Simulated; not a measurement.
# ZnWO6Sr2, PBE: a self-consistent calculation at fixed positions

Program: an electronic-structure code (development build), plane waves with its own PAW datasets. The cell is a slab in vacuum. It was generated, and needn't be a real material.

## Input

Lengths are in Å, energies in eV and positions fractional. Keys for the starting density, mixing and convergence are left out.

```yaml
crystal:
  lattice:
    - [5.549478, 0.0, 0.0]
    - [2.725608, -4.828656, 0.0]
    - [0.0, 0.0, 20.50858845]
  atoms:
    - { symbol: Zn, position: [0.80058, 0.825415, 0.58553949] }
    - { symbol: W, position: [0.121307, 0.148391, 0.48516854] }
    - { symbol: O, position: [0.939884, 0.50437, 0.53895921] }
    - { symbol: O, position: [0.318249, 0.323003, 0.41712076] }
    - { symbol: O, position: [0.293882, 0.770063, 0.41446051] }
    - { symbol: O, position: [0.941755, 0.947403, 0.53613775] }
    - { symbol: O, position: [0.518364, 0.958544, 0.53283512] }
    - { symbol: O, position: [0.767845, 0.324793, 0.4182589] }
    - { symbol: Sr, position: [0.459342, 0.4881, 0.53909773] }
    - { symbol: Sr, position: [0.798269, 0.787203, 0.41943349] }
kpoints:
  mp_grid: { grid: [4, 4, 1], shift: [0.5, 0.5, 0.0] }
magnetization:
  spin_polarized: false
scf:
  occupations: { method: fermi_dirac }
  lower_state_search: "off"
hamiltonian:
  pseudopotentials: { kind: paw }
  xc: pbe
efield:
  axis: 3
  dipole_correction: true
  amplitude: 0.273
basis:
  ecutwfc: 420
```

## Result

- Free energy: -24195.0809 eV per cell, -2419.5081 eV per atom (its zero depends on the PAW datasets)
- Energy extrapolated to zero smearing: -24195.0055 eV per cell
- Valence electrons: 82
- k-points at the start of the run: 8
- Spin: not polarised

Electrons near each atom are the smooth valence density's integral over a sphere (radii in Å: Zn 1.40, W 1.40, O 0.95, Sr 1.40). The spheres may overlap, only waves up to 11 Å⁻¹ are summed, and the values aren't ionic charges.

| Atom | Electrons |
|---|---|
| Zn 1 | 13.26 |
| W 2 | 12.13 |
| O 3 | 5.71 |
| O 4 | 5.41 |
| O 5 | 5.40 |
| O 6 | 5.82 |
| O 7 | 5.72 |
| O 8 | 5.44 |
| Sr 9 | 7.99 |
| Sr 10 | 7.98 |

Long-wave Fourier components of the smooth valence density, as its integral over the cell times exp(-iG·r), in electrons:

| h k l | d, Å | Re | Im |
|---|---|---|---|
| 0 0 1 | 20.509 | -74.9 | -2.68 |
| 0 0 2 | 10.254 | 56.0 | 3.58 |
| 0 0 3 | 6.836 | -31.0 | -1.67 |
| 0 0 4 | 5.127 | 7.09 | -2.88 |
| 1 0 0 | 4.833 | 7.63 | 6.99 |
| 0 1 0 | 4.829 | 6.29 | 5.77 |
| 1 1 0 | 4.790 | -7.91 | 2.54 |
| 1 0 1 | 4.704 | -12.9 | -4.25 |
| 1 0 -1 | 4.704 | -1.68 | -6.77 |
| 0 1 1 | 4.700 | -10.9 | -1.76 |
| 0 1 -1 | 4.700 | -1.20 | -6.62 |
| 1 1 1 | 4.665 | 2.94 | -4.96 |
| 1 1 -1 | 4.665 | 11.1 | 2.48 |
| 1 0 2 | 4.372 | 16.0 | -0.35 |

This state isn't known to be the ground state.
